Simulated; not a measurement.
# Y2S2, PBE: a self-consistent calculation at fixed positions

Program: an electronic-structure code (development build), plane waves with its own PAW datasets. The cell is strained, with displaced atoms. It was generated, and needn't be a real material.

## Input

Lengths are in Å, energies in eV and positions fractional. Keys for the starting density, mixing and convergence are left out.

```yaml
crystal:
  lattice:
    - [-2.772198, -0.027038, 2.716255]
    - [2.655073, -0.024229, 2.59913]
    - [0.002809, 5.47769, -0.051267]
  atoms:
    - { symbol: "Y", position: [0.00674, 0.01225, 0.501346] }
    - { symbol: "Y", position: [0.504587, 0.496463, 0.01089] }
    - { symbol: S, position: [0.010974, 0.003641, 0.986753] }
    - { symbol: S, position: [0.495337, 0.495496, 0.509843] }
kpoints:
  mp_grid: { grid: [5, 5, 4], shift: [0.5, 0.0, 0.0] }
magnetization:
  spin_polarized: false
scf:
  occupations: { method: fermi_dirac }
  lower_state_search: "off"
hamiltonian:
  pseudopotentials: { kind: paw }
  xc: pbe
basis:
  ecutwfc: 420
```

## Result

- Free energy: -9509.3788 eV per cell, -2377.3447 eV per atom (its zero depends on the PAW datasets)
- Energy extrapolated to zero smearing: -9509.3498 eV per cell
- Valence electrons: 34
- k-points at the start of the run: 51
- Spin: not polarised

Electrons near each atom are the smooth valence density's integral over a sphere (radii in Å: Y 1.40, S 1.32). The spheres may overlap, only waves up to 11 Å⁻¹ are summed, and the values aren't ionic charges.

| Atom | Electrons |
|---|---|
| Y 1 | 9.07 |
| Y 2 | 9.06 |
| S 3 | 5.59 |
| S 4 | 5.59 |

Long-wave Fourier components of the smooth valence density, as its integral over the cell times exp(-iG·r), in electrons:

| h k l | d, Å | Re | Im |
|---|---|---|---|
| 0 0 1 | 5.477 | -0.03 | 0.18 |
| 1 0 0 | 3.880 | -0.01 | -0.47 |
| 0 1 0 | 3.715 | -0.02 | -0.84 |
| 1 0 -1 | 3.187 | -5.44 | -0.22 |
| 1 0 1 | 3.145 | -5.32 | 0.78 |
| 0 1 -1 | 3.093 | -5.28 | -0.17 |
| 0 1 1 | 3.056 | -5.24 | 0.79 |
| 0 0 2 | 2.739 | 13.8 | -0.63 |
| 1 -1 0 | 2.712 | 13.7 | -0.17 |
| 1 1 0 | 2.655 | 13.1 | -0.64 |
| 1 -1 -1 | 2.430 | -0.01 | -0.44 |
| 1 -1 1 | 2.430 | -0.03 | -0.40 |
| 1 1 -1 | 2.407 | 0.00 | 0.18 |
| 1 1 1 | 2.372 | 0.02 | 0.20 |

This state isn't known to be the ground state.
